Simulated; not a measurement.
# In2Te2Ag2, r2SCAN: a self-consistent calculation at fixed positions

Program: an electronic-structure code (development build), plane waves with its own PAW datasets. The cell is a known structure type with other elements put in, then strained and with its atoms displaced. It was generated, and needn't be a real material.

## Input

Lengths are in Å, energies in eV and positions fractional. Keys for the starting density, mixing and convergence are left out.

```yaml
crystal:
  lattice:
    - [4.150501, -0.075807, 0.112242]
    - [-0.075807, 4.066126, 0.011358]
    - [0.2354, 0.023821, 9.02856]
  atoms:
    - { symbol: In, position: [0.979808, 0.970077, 0.006262] }
    - { symbol: In, position: [0.491942, 0.51252, 0.006421] }
    - { symbol: Te, position: [0.014978, 0.466945, 0.611558] }
    - { symbol: Te, position: [0.484096, 0.976064, 0.356731] }
    - { symbol: Ag, position: [0.990299, 0.495263, 0.270759] }
    - { symbol: Ag, position: [0.492222, 0.007569, 0.7278] }
kpoints:
  mp_grid: { grid: [4, 5, 2], shift: [0.0, 0.5, 0.0] }
magnetization:
  spin_polarized: false
scf:
  occupations: { method: fermi_dirac, width: 0.0284 }
  lower_state_search: "off"
hamiltonian:
  pseudopotentials: { kind: paw }
  xc: r2scan
basis:
  ecutwfc: 500
```

## Result

- Free energy: -40420.3192 eV per cell, -6736.7199 eV per atom (its zero depends on the PAW datasets)
- Energy extrapolated to zero smearing: -40420.3133 eV per cell
- Valence electrons: 96
- k-points at the start of the run: 22
- Spin: not polarised

Electrons near each atom are the smooth valence density's integral over a sphere (radii in Å: In 1.40, Te 1.40, Ag 1.40). The spheres may overlap, only waves up to 11 Å⁻¹ are summed, and the values aren't ionic charges.

| Atom | Electrons |
|---|---|
| In 1 | 11.47 |
| In 2 | 11.48 |
| Te 3 | 13.99 |
| Te 4 | 14.00 |
| Ag 5 | 17.99 |
| Ag 6 | 17.91 |

Long-wave Fourier components of the smooth valence density, as its integral over the cell times exp(-iG·r), in electrons:

| h k l | d, Å | Re | Im |
|---|---|---|---|
| 0 0 1 | 9.019 | -1.45 | -3.03 |
| 0 0 2 | 4.509 | -11.2 | -2.03 |
| 1 0 0 | 4.144 | -0.06 | -1.38 |
| 0 1 0 | 4.064 | -0.04 | 0.67 |
| 1 0 1 | 3.844 | -0.12 | -10.7 |
| 0 1 1 | 3.715 | 4.33 | 16.2 |
| 0 1 -1 | 3.696 | -1.91 | -9.76 |
| 1 0 -1 | 3.692 | -2.90 | 14.8 |
| 1 0 2 | 3.136 | 3.44 | -11.5 |
| 0 1 2 | 3.029 | -6.93 | 13.8 |
| 0 1 -2 | 3.009 | -0.52 | -9.06 |
| 0 0 3 | 3.006 | 38.3 | 2.43 |
| 1 0 -2 | 2.973 | 3.85 | 12.0 |
| 1 -1 0 | 2.957 | -28.2 | 2.09 |

This state isn't known to be the ground state.
